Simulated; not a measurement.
# EuF2, PBE: a self-consistent calculation at fixed positions

Program: an electronic-structure code (development build), plane waves with its own PAW datasets. The cell is a known structure type with other elements put in, then strained and with its atoms displaced. It was generated, and needn't be a real material.

## Input

Lengths are in Å, energies in eV and positions fractional. Keys for the starting density, mixing and convergence are left out.

```yaml
crystal:
  lattice:
    - [0.026795, 3.041428, 3.055351]
    - [2.996714, 0.027247, 3.054899]
    - [2.959201, 3.003463, 0.064761]
  atoms:
    - { symbol: Eu, position: [0.002087, 0.990203, 0.972489] }
    - { symbol: F, position: [0.249006, 0.237612, 0.283499] }
    - { symbol: F, position: [0.738752, 0.731906, 0.788744] }
kpoints:
  mp_grid: { grid: [5, 5, 5], shift: [0.0, 0.0, 0.5] }
magnetization:
  spin_polarized: false
scf:
  occupations: { method: fermi_dirac }
  lower_state_search: "off"
hamiltonian:
  pseudopotentials: { kind: paw }
  xc: pbe
basis:
  ecutwfc: 420
```

## Result

- Free energy: -10381.7207 eV per cell, -3460.5736 eV per atom (its zero depends on the PAW datasets)
- Energy extrapolated to zero smearing: -10381.2937 eV per cell
- Valence electrons: 31
- k-points at the start of the run: 63
- Spin: not polarised

Electrons near each atom are the smooth valence density's integral over a sphere (radii in Å: Eu 1.40, F 0.96). The spheres may overlap, only waves up to 11 Å⁻¹ are summed, and the values aren't ionic charges.

| Atom | Electrons |
|---|---|
| Eu 1 | 14.73 |
| F 2 | 6.70 |
| F 3 | 6.69 |

Long-wave Fourier components of the smooth valence density, as its integral over the cell times exp(-iG·r), in electrons:

| h k l | d, Å | Re | Im |
|---|---|---|---|
| 1 1 1 | 3.507 | 11.2 | 2.38 |
| 0 1 0 | 3.466 | 10.7 | 0.66 |
| 1 0 0 | 3.466 | 10.5 | -0.15 |
| 0 0 1 | 3.408 | 10.8 | 1.81 |
| 1 1 0 | 3.022 | -1.17 | -1.01 |
| 1 0 1 | 3.008 | -1.20 | 3.63 |
| 0 1 1 | 2.964 | -1.48 | 3.69 |
| 2 1 1 | 2.155 | 15.2 | 0.93 |
| 1 2 1 | 2.139 | 15.0 | 1.90 |
| 1 -1 0 | 2.115 | 15.0 | -0.98 |
| 0 1 -1 | 2.109 | 14.5 | 1.96 |
| 1 1 2 | 2.107 | 14.1 | -0.15 |
| 1 0 -1 | 2.094 | 14.5 | 1.01 |
| 2 2 1 | 1.839 | 4.44 | 1.37 |

This state isn't known to be the ground state.
